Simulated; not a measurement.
# Rb2Cu2Se8Hg4, PBE: a self-consistent calculation at fixed positions

Program: an electronic-structure code (development build), plane waves with its own PAW datasets. The cell is a known structure type with other elements put in, then strained and with its atoms displaced. It was generated, and needn't be a real material.

## Input

Lengths are in Å, energies in eV and positions fractional. Keys for the starting density, mixing and convergence are left out.

```yaml
crystal:
  lattice:
    - [4.187591, 0.049603, -0.090839]
    - [2.008911, -6.931633, -0.052819]
    - [0.31488, -0.014988, -13.801344]
  atoms:
    - { symbol: Rb, position: [0.107152, 0.796648, 0.752972] }
    - { symbol: Rb, position: [0.875007, 0.220131, 0.248361] }
    - { symbol: Cu, position: [0.847005, 0.322431, 0.746896] }
    - { symbol: Cu, position: [0.152439, 0.676825, 0.25161] }
    - { symbol: Se, position: [0.003971, 0.006058, 0.995779] }
    - { symbol: Se, position: [0.998075, 0.998271, 0.497958] }
    - { symbol: Hg, position: [0.348681, 0.261824, 0.940894] }
    - { symbol: Hg, position: [0.646225, 0.745174, 0.440824] }
    - { symbol: Hg, position: [0.644154, 0.734037, 0.067625] }
    - { symbol: Hg, position: [0.371179, 0.256148, 0.561247] }
    - { symbol: Se, position: [0.435821, 0.13743, 0.749058] }
    - { symbol: Se, position: [0.565509, 0.853246, 0.244836] }
    - { symbol: Se, position: [0.268887, 0.466401, 0.393694] }
    - { symbol: Se, position: [0.726576, 0.526512, 0.893117] }
    - { symbol: Se, position: [0.710994, 0.536036, 0.613926] }
    - { symbol: Se, position: [0.265005, 0.46994, 0.112959] }
kpoints:
  mp_grid: { grid: [5, 3, 2], shift: [0.5, 0.5, 0.5] }
magnetization:
  spin_polarized: false
scf:
  occupations: { method: fermi_dirac }
  lower_state_search: "off"
hamiltonian:
  pseudopotentials: { kind: paw }
  xc: pbe
basis:
  ecutwfc: 420
```

## Result

- Free energy: -118793.9686 eV per cell, -7424.6230 eV per atom (its zero depends on the PAW datasets)
- Energy extrapolated to zero smearing: -118793.7217 eV per cell
- Valence electrons: 264
- k-points at the start of the run: 15
- Spin: not polarised

Electrons near each atom are the smooth valence density's integral over a sphere (radii in Å: Rb 1.40, Cu 1.40, Se 1.40, Hg 1.40). The spheres may overlap, only waves up to 11 Å⁻¹ are summed, and the values aren't ionic charges.

| Atom | Electrons |
|---|---|
| Rb 1 | 7.51 |
| Rb 2 | 7.50 |
| Cu 3 | 18.56 |
| Cu 4 | 18.60 |
| Se 5 | 14.83 |
| Se 6 | 14.84 |
| Hg 7 | 18.47 |
| Hg 8 | 18.46 |
| Hg 9 | 18.51 |
| Hg 10 | 18.47 |
| Se 11 | 15.05 |
| Se 12 | 15.09 |
| Se 13 | 14.94 |
| Se 14 | 14.94 |
| Se 15 | 14.95 |
| Se 16 | 14.98 |

Long-wave Fourier components of the smooth valence density, as its integral over the cell times exp(-iG·r), in electrons:

| h k l | d, Å | Re | Im |
|---|---|---|---|
| 0 0 1 | 13.791 | -0.17 | -0.38 |
| 0 1 0 | 6.955 | -26.5 | -0.23 |
| 0 0 2 | 6.896 | 11.8 | -2.36 |
| 0 1 1 | 6.217 | 58.1 | 0.95 |
| 0 1 -1 | 6.203 | -60.9 | -2.58 |
| 0 1 2 | 4.904 | 10.6 | -0.27 |
| 0 1 -2 | 4.890 | 8.07 | -3.23 |
| 0 0 3 | 4.597 | -1.85 | -0.38 |
| 1 0 0 | 4.033 | -16.3 | 0.70 |
| 1 1 0 | 3.980 | -19.1 | -0.57 |
| 1 0 1 | 3.916 | -20.8 | -2.16 |
| 1 1 1 | 3.869 | 26.1 | -1.46 |
| 0 1 3 | 3.840 | 6.06 | -4.47 |
| 0 1 -3 | 3.830 | -9.68 | -3.97 |

This state isn't known to be the ground state.
